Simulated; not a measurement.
# Pd2Cl4Tm2, PBE: a self-consistent calculation at fixed positions

Program: an electronic-structure code (development build), plane waves with its own PAW datasets. The cell is disordered. It was generated, and needn't be a real material.

## Input

Lengths are in Å, energies in eV and positions fractional. Keys for the starting density, mixing and convergence are left out.

```yaml
crystal:
  lattice:
    - [4.93849, -0.310167, -0.958595]
    - [-0.49283, 6.322921, 1.063055]
    - [-0.011496, 0.127655, 6.154311]
  atoms:
    - { symbol: Pd, position: [0.978005, 0.792335, 0.168825] }
    - { symbol: Pd, position: [0.541896, 0.95585, 0.3007] }
    - { symbol: Cl, position: [0.038069, 0.18564, 0.342016] }
    - { symbol: Cl, position: [0.313344, 0.488128, 0.499564] }
    - { symbol: Cl, position: [0.885637, 0.151091, 0.868115] }
    - { symbol: Cl, position: [0.475217, 0.891346, 0.871666] }
    - { symbol: Tm, position: [0.906656, 0.668316, 0.682322] }
    - { symbol: Tm, position: [0.437644, 0.421361, 0.04658] }
kpoints:
  mp_grid: { grid: [4, 3, 3], shift: [0.0, 0.0, 0.0] }
magnetization:
  spin_polarized: false
scf:
  occupations: { method: fermi_dirac }
  lower_state_search: "off"
hamiltonian:
  pseudopotentials: { kind: paw }
  xc: pbe
basis:
  ecutwfc: 420
```

## Result

- Free energy: -44091.6113 eV per cell, -5511.4514 eV per atom (its zero depends on the PAW datasets)
- Energy extrapolated to zero smearing: -44091.2042 eV per cell
- Valence electrons: 110
- k-points at the start of the run: 19
- Spin: not polarised

Electrons near each atom are the smooth valence density's integral over a sphere (radii in Å: Pd 1.40, Cl 1.28, Tm 1.40). The spheres may overlap, only waves up to 11 Å⁻¹ are summed, and the values aren't ionic charges.

| Atom | Electrons |
|---|---|
| Pd 1 | 17.08 |
| Pd 2 | 17.08 |
| Cl 3 | 6.21 |
| Cl 4 | 6.21 |
| Cl 5 | 6.23 |
| Cl 6 | 6.20 |
| Tm 7 | 20.72 |
| Tm 8 | 20.71 |

Long-wave Fourier components of the smooth valence density, as its integral over the cell times exp(-iG·r), in electrons:

| h k l | d, Å | Re | Im |
|---|---|---|---|
| 0 1 0 | 6.260 | -3.69 | 21.1 |
| 0 0 1 | 5.963 | 12.8 | -12.9 |
| 1 0 0 | 4.899 | 0.63 | 5.80 |
| 0 1 1 | 4.707 | -10.3 | -24.5 |
| 1 -1 0 | 4.141 | 13.4 | -10.1 |
| 1 0 -1 | 4.141 | -4.00 | -19.0 |
| 0 1 -1 | 4.011 | -1.61 | 9.24 |
| 1 -1 -1 | 3.879 | 6.69 | -1.21 |
| 1 1 0 | 3.626 | -12.6 | 29.6 |
| 1 0 1 | 3.508 | -20.0 | 9.60 |
| 1 1 -1 | 3.143 | 12.6 | 16.2 |
| 0 2 0 | 3.130 | 0.73 | 9.84 |
| 1 -1 1 | 3.066 | 23.7 | -5.66 |
| 1 1 1 | 3.055 | 25.9 | 5.27 |

This state isn't known to be the ground state.
